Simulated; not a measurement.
# BaB2O5Cu, a composed functional: a self-consistent calculation at fixed positions

Program: an electronic-structure code (development build), plane waves with its own PAW datasets. The cell is strained, with displaced atoms. It was generated, and needn't be a real material.

## Input

Lengths are in Å, energies in eV and positions fractional. Keys for the starting density, mixing and convergence are left out.

```yaml
crystal:
  lattice:
    - [3.358707, 4.536647, 0.120713]
    - [3.279096, -4.480315, -0.074786]
    - [0.406776, -0.080531, -4.150379]
  atoms:
    - { symbol: Ba, position: [0.969531, 0.00502, 0.005142] }
    - { symbol: B, position: [0.510659, 0.8998, 0.569885] }
    - { symbol: B, position: [0.139706, 0.526586, 0.412269] }
    - { symbol: O, position: [0.266892, 0.770978, 0.498294] }
    - { symbol: O, position: [0.557105, 0.117523, 0.752959] }
    - { symbol: O, position: [0.898408, 0.44591, 0.252758] }
    - { symbol: O, position: [0.682101, 0.733488, 0.505079] }
    - { symbol: O, position: [0.254688, 0.337784, 0.436613] }
    - { symbol: Cu, position: [0.610054, 0.370743, 0.519611] }
kpoints:
  mp_grid: { grid: [2, 2, 3], shift: [0, 0, 0] }
magnetization:
  spin_polarized: false
scf:
  occupations: { method: fermi_dirac }
hamiltonian:
  pseudopotentials: { kind: paw }
  xc:
    exchange: pbe
    correlation: pbe
    exx: { coeff: 0.194, omega: 0.238 }
basis:
  ecutwfc: 420
```

## Result

The hybrid ran on the mesh above. Its free energy and density were then corrected to a 4×4×4 mesh, by adding the change that a PBE run showed between the two meshes.

- Free energy: -15730.0409 eV per cell, -1747.7823 eV per atom (its zero depends on the PAW datasets)
- Valence electrons: 65
- k-points at the start of the run: 8
- Spin: not polarised

Electrons near each atom are the smooth valence density's integral over a sphere (radii in Å: Ba 1.40, B 1.15, O 0.95, Cu 1.40). The spheres may overlap, only waves up to 11 Å⁻¹ are summed, and the values aren't ionic charges.

| Atom | Electrons |
|---|---|
| Ba 1 | 7.32 |
| B 2 | 4.34 |
| B 3 | 4.70 |
| O 4 | 6.01 |
| O 5 | 6.01 |
| O 6 | 5.77 |
| O 7 | 5.74 |
| O 8 | 5.85 |
| Cu 9 | 20.18 |

Long-wave Fourier components of the smooth valence density, as the integral over the cell of the density times exp(-iG·r), in electrons:

| h k l | d, Å | Re | Im |
|---|---|---|---|
| 1 0 0 | 5.384 | -11.1 | 10.1 |
| 0 1 0 | 5.276 | -9.41 | -10.4 |
| 1 -1 0 | 4.505 | -1.57 | -12.1 |
| 0 0 1 | 4.150 | -29.1 | -0.34 |
| 0 1 1 | 3.428 | 18.2 | 13.0 |
| 1 0 1 | 3.369 | 16.0 | -14.2 |
| 1 1 0 | 3.305 | 8.75 | 2.25 |
| 1 0 -1 | 3.211 | 20.6 | 7.62 |
| 1 -1 -1 | 3.118 | -2.48 | 11.6 |
| 0 1 -1 | 3.118 | 15.0 | -4.44 |
| 1 -1 1 | 2.991 | 3.50 | 9.18 |
| 2 -1 0 | 2.756 | 12.7 | 12.9 |
| 1 -2 0 | 2.713 | 11.5 | 9.26 |
| 1 1 1 | 2.708 | -12.8 | 2.83 |

This state isn't known to be the ground state.
